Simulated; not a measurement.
# La8O8Te4, a composed functional: a self-consistent calculation at fixed positions

Program: an electronic-structure code (development build), plane waves with its own PAW datasets. The cell is disordered. It was generated, and needn't be a real material.

## Input

Lengths are in Å, energies in eV and positions fractional. Keys for the starting density, mixing and convergence are left out.

```yaml
crystal:
  lattice:
    - [8.822063, 1.164633, 1.672573]
    - [0.434412, 6.593152, 0.205102]
    - [1.326445, 0.206702, 8.732265]
  atoms:
    - { symbol: La, position: [0.038003, 0.197498, 0.116125] }
    - { symbol: La, position: [0.968897, 0.704471, 0.207312] }
    - { symbol: La, position: [0.611528, 0.077049, 0.295521] }
    - { symbol: La, position: [0.251965, 0.80855, 0.827242] }
    - { symbol: La, position: [0.061063, 0.706857, 0.561663] }
    - { symbol: La, position: [0.339901, 0.299764, 0.666354] }
    - { symbol: La, position: [0.65241, 0.620221, 0.574006] }
    - { symbol: La, position: [0.351436, 0.815884, 0.185802] }
    - { symbol: O, position: [0.257078, 0.440576, 0.087847] }
    - { symbol: O, position: [0.440531, 0.510023, 0.940526] }
    - { symbol: O, position: [0.449092, 0.039008, 0.875641] }
    - { symbol: O, position: [0.471476, 0.402855, 0.154159] }
    - { symbol: O, position: [0.034082, 0.232662, 0.791869] }
    - { symbol: O, position: [0.452188, 0.18061, 0.048614] }
    - { symbol: O, position: [0.549696, 0.264556, 0.833844] }
    - { symbol: O, position: [0.754512, 0.917032, 0.700356] }
    - { symbol: Te, position: [0.708572, 0.474539, 0.903283] }
    - { symbol: Te, position: [0.66355, 0.534639, 0.221028] }
    - { symbol: Te, position: [0.836856, 0.860452, 0.921953] }
    - { symbol: Te, position: [0.243213, 0.302061, 0.337899] }
kpoints:
  mp_grid: { grid: [2, 3, 2], shift: [0.0, 0.5, 0.0] }
magnetization:
  spin_polarized: false
scf:
  occupations: { method: fermi_dirac, width: 0.0222 }
  lower_state_search: "off"
hamiltonian:
  pseudopotentials: { kind: paw }
  xc: { exchange: rpw86, correlation: none }
basis:
  ecutwfc: 420
```

## Result

- Free energy: -82103.4710 eV per cell, -4105.1735 eV per atom (its zero depends on the PAW datasets)
- Energy extrapolated to zero smearing: -82103.4506 eV per cell
- Valence electrons: 200
- k-points at the start of the run: 8
- Spin: not polarised

Electrons near each atom are the smooth valence density's integral over a sphere (radii in Å: La 1.40, O 0.95, Te 1.40). The spheres may overlap, only waves up to 11 Å⁻¹ are summed, and the values aren't ionic charges.

| Atom | Electrons |
|---|---|
| La 1 | 8.22 |
| La 2 | 8.39 |
| La 3 | 8.25 |
| La 4 | 8.24 |
| La 5 | 8.22 |
| La 6 | 8.18 |
| La 7 | 8.21 |
| La 8 | 8.21 |
| O 9 | 5.51 |
| O 10 | 5.48 |
| O 11 | 5.42 |
| O 12 | 5.58 |
| O 13 | 5.41 |
| O 14 | 5.40 |
| O 15 | 5.37 |
| O 16 | 5.44 |
| Te 17 | 14.04 |
| Te 18 | 14.33 |
| Te 19 | 14.11 |
| Te 20 | 14.16 |

Long-wave Fourier components of the smooth valence density, as the integral over the cell of the density times exp(-iG·r), in electrons:

| h k l | d, Å | Re | Im |
|---|---|---|---|
| 1 0 0 | 8.389 | -21.2 | 3.64 |
| 0 0 1 | 8.334 | 39.0 | -7.53 |
| 1 0 1 | 7.204 | -19.4 | 14.5 |
| 0 1 0 | 6.480 | -22.1 | -3.73 |
| 1 1 0 | 5.669 | -10.4 | 13.2 |
| 1 1 1 | 5.252 | 10.7 | 2.98 |
| 1 0 -1 | 5.134 | 1.25 | 6.54 |
| 0 1 -1 | 5.120 | 6.69 | -17.1 |
| 0 1 1 | 5.111 | -9.01 | 9.86 |
| 1 -1 0 | 4.717 | 36.3 | -22.6 |
| 1 -1 1 | 4.476 | 7.13 | -11.7 |
| 2 0 1 | 4.362 | -3.72 | 15.9 |
| 1 0 2 | 4.338 | -4.21 | -1.68 |
| 1 1 -1 | 4.273 | 17.8 | -8.99 |

This state isn't known to be the ground state.
